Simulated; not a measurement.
# Cu3O7ErBa2, PBE: a self-consistent calculation at fixed positions

Program: an electronic-structure code (development build), plane waves with its own PAW datasets. The cell is a known structure type with other elements put in, then strained and with its atoms displaced. It was generated, and needn't be a real material.

## Input

Lengths are in Å, energies in eV and positions fractional. Keys for the starting density, mixing and convergence are left out.

```yaml
crystal:
  lattice:
    - [3.811915, -0.01965, 0.013045]
    - [-0.019936, 3.863135, -0.000315]
    - [0.039757, -0.000946, 11.60314]
  atoms:
    - { symbol: Cu, position: [0.003362, 0.007982, 0.998934] }
    - { symbol: O, position: [0.003431, 0.498535, 0.998155] }
    - { symbol: Er, position: [0.49577, 0.506768, 0.499779] }
    - { symbol: O, position: [0.500208, 0.997877, 0.361523] }
    - { symbol: O, position: [0.498059, 0.002958, 0.636058] }
    - { symbol: O, position: [0.010486, 0.489863, 0.357716] }
    - { symbol: O, position: [0.993627, 0.489928, 0.643944] }
    - { symbol: Cu, position: [0.996183, 0.994133, 0.350077] }
    - { symbol: Cu, position: [0.991808, 0.999628, 0.651363] }
    - { symbol: O, position: [0.996945, 0.008852, 0.166234] }
    - { symbol: O, position: [0.007631, 0.006528, 0.836408] }
    - { symbol: Ba, position: [0.497853, 0.493429, 0.185043] }
    - { symbol: Ba, position: [0.497125, 0.494843, 0.815646] }
kpoints:
  mp_grid: { grid: [5, 5, 2], shift: [0.5, 0.5, 0.5] }
magnetization:
  spin_polarized: false
scf:
  occupations: { method: fermi_dirac }
  lower_state_search: "off"
hamiltonian:
  pseudopotentials: { kind: paw }
  xc: pbe
basis:
  ecutwfc: 420
```

## Result

- Free energy: -47836.9950 eV per cell, -3679.7688 eV per atom (its zero depends on the PAW datasets)
- Energy extrapolated to zero smearing: -47836.6298 eV per cell
- Valence electrons: 141
- k-points at the start of the run: 25
- Spin: not polarised

Electrons near each atom are the smooth valence density's integral over a sphere (radii in Å: Cu 1.40, O 0.95, Er 1.40, Ba 1.40). The spheres may overlap, only waves up to 11 Å⁻¹ are summed, and the values aren't ionic charges.

| Atom | Electrons |
|---|---|
| Cu 1 | 19.20 |
| O 2 | 5.61 |
| Er 3 | 19.88 |
| O 4 | 5.67 |
| O 5 | 5.67 |
| O 6 | 5.66 |
| O 7 | 5.66 |
| Cu 8 | 19.35 |
| Cu 9 | 19.34 |
| O 10 | 5.63 |
| O 11 | 5.64 |
| Ba 12 | 7.43 |
| Ba 13 | 7.43 |

Long-wave Fourier components of the smooth valence density, as its integral over the cell times exp(-iG·r), in electrons:

| h k l | d, Å | Re | Im |
|---|---|---|---|
| 0 0 1 | 11.603 | -20.1 | 0.17 |
| 0 0 2 | 5.801 | 11.5 | 0.65 |
| 0 0 3 | 3.868 | 32.5 | 0.39 |
| 0 1 0 | 3.863 | 25.7 | -1.05 |
| 1 0 0 | 3.812 | 36.1 | -0.18 |
| 0 1 -1 | 3.665 | 9.07 | -1.89 |
| 0 1 1 | 3.665 | 9.99 | -1.81 |
| 1 0 1 | 3.629 | 19.8 | -0.40 |
| 1 0 -1 | 3.614 | 20.6 | -1.01 |
| 0 1 -2 | 3.216 | -12.2 | 0.09 |
| 0 1 2 | 3.215 | -13.6 | 0.36 |
| 1 0 2 | 3.196 | -3.73 | -0.55 |
| 1 0 -2 | 3.176 | -5.95 | -1.44 |
| 0 0 4 | 2.901 | -11.5 | 1.15 |

This state isn't known to be the ground state.
